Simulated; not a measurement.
# Fe4Yb4Ge4, PBE: a self-consistent calculation at fixed positions

Program: an electronic-structure code (development build), plane waves with its own PAW datasets. The cell matches entry 1521961 of the Crystallography Open Database, at 0.966 times its volume per atom.

## Input

Lengths are in Å, energies in eV and positions fractional. Keys for the starting density, mixing and convergence are left out.

```yaml
crystal:
  lattice:
    - [10.48357421, 0.0, 0.0]
    - [9.28940349, -1.92928602, -5.25972591]
    - [9.28940349, 1.92928602, -5.25972591]
  atoms:
    - { symbol: Fe, position: [0.495315, 0.703975, 0.703975] }
    - { symbol: Fe, position: [0.995315, 0.203975, 0.203975] }
    - { symbol: Fe, position: [0.004685, 0.796025, 0.796025] }
    - { symbol: Fe, position: [0.504685, 0.296025, 0.296025] }
    - { symbol: Yb, position: [0.05168, 0.38882, 0.38882] }
    - { symbol: Yb, position: [0.55168, 0.88882, 0.88882] }
    - { symbol: Yb, position: [0.44832, 0.11118, 0.11118] }
    - { symbol: Yb, position: [0.94832, 0.61118, 0.61118] }
    - { symbol: Ge, position: [0.252305, 0.902665, 0.902665] }
    - { symbol: Ge, position: [0.752305, 0.402665, 0.402665] }
    - { symbol: Ge, position: [0.247695, 0.597335, 0.597335] }
    - { symbol: Ge, position: [0.747695, 0.097335, 0.097335] }
kpoints:
  mp_grid: { grid: [4, 5, 5], shift: [0.0, 0.0, 0.0] }
magnetization:
  spin_polarized: true
scf:
  occupations: { method: gaussian, width: 0.0224 }
hamiltonian:
  pseudopotentials: { kind: paw }
  xc: pbe
basis:
  ecutwfc: 420
```

## Result

- Free energy: -90284.5044 eV per cell, -7523.7087 eV per atom (its zero depends on the PAW datasets)
- Energy extrapolated to zero smearing: -90284.5025 eV per cell
- Valence electrons: 216
- k-points at the start of the run: 33
- Spin: collinear

Electrons near each atom are the smooth valence density's integral over a sphere (radii in Å: Fe 1.40, Yb 1.40, Ge 1.40). The spheres may overlap, only waves up to 11 Å⁻¹ are summed, and the values aren't ionic charges. The spin moments are the program's own, from other spheres that don't overlap.

| Atom | Electrons | Spin moment, μB |
|---|---|---|
| Fe 1 | 15.79 | 1.81 |
| Fe 2 | 15.79 | 1.81 |
| Fe 3 | 15.79 | 1.81 |
| Fe 4 | 15.79 | 1.81 |
| Yb 5 | 22.11 | 0.12 |
| Yb 6 | 22.11 | 0.12 |
| Yb 7 | 22.11 | 0.12 |
| Yb 8 | 22.11 | 0.12 |
| Ge 9 | 13.39 | -0.03 |
| Ge 10 | 13.39 | -0.03 |
| Ge 11 | 13.39 | -0.03 |
| Ge 12 | 13.39 | -0.03 |

Long-wave Fourier components of the smooth valence density, as its integral over the cell times exp(-iG·r), in electrons:

| h k l | d, Å | Re | Im |
|---|---|---|---|
| 0 1 1 | 5.260 | -16.7 | 0.00 |
| 2 2 2 | 5.112 | 11.1 | 0.00 |
| 2 1 1 | 4.154 | -3.06 | 0.00 |
| 1 0 1 | 3.500 | -27.2 | 0.00 |
| 1 1 0 | 3.500 | -27.2 | 0.00 |
| 1 1 2 | 3.335 | 15.6 | 0.00 |
| 1 2 1 | 3.335 | 15.6 | 0.00 |
| 2 3 3 | 3.317 | -17.3 | 0.00 |
| 0 2 2 | 2.630 | -67.4 | 0.00 |
| 1 0 -1 | 2.620 | -41.5 | 0.00 |
| 1 -1 0 | 2.620 | -41.5 | 0.00 |
| 2 0 0 | 2.583 | 53.3 | 0.00 |
| 3 2 3 | 2.582 | 85.3 | 0.00 |
| 3 3 2 | 2.582 | 85.3 | 0.00 |

This state isn't known to be the ground state.
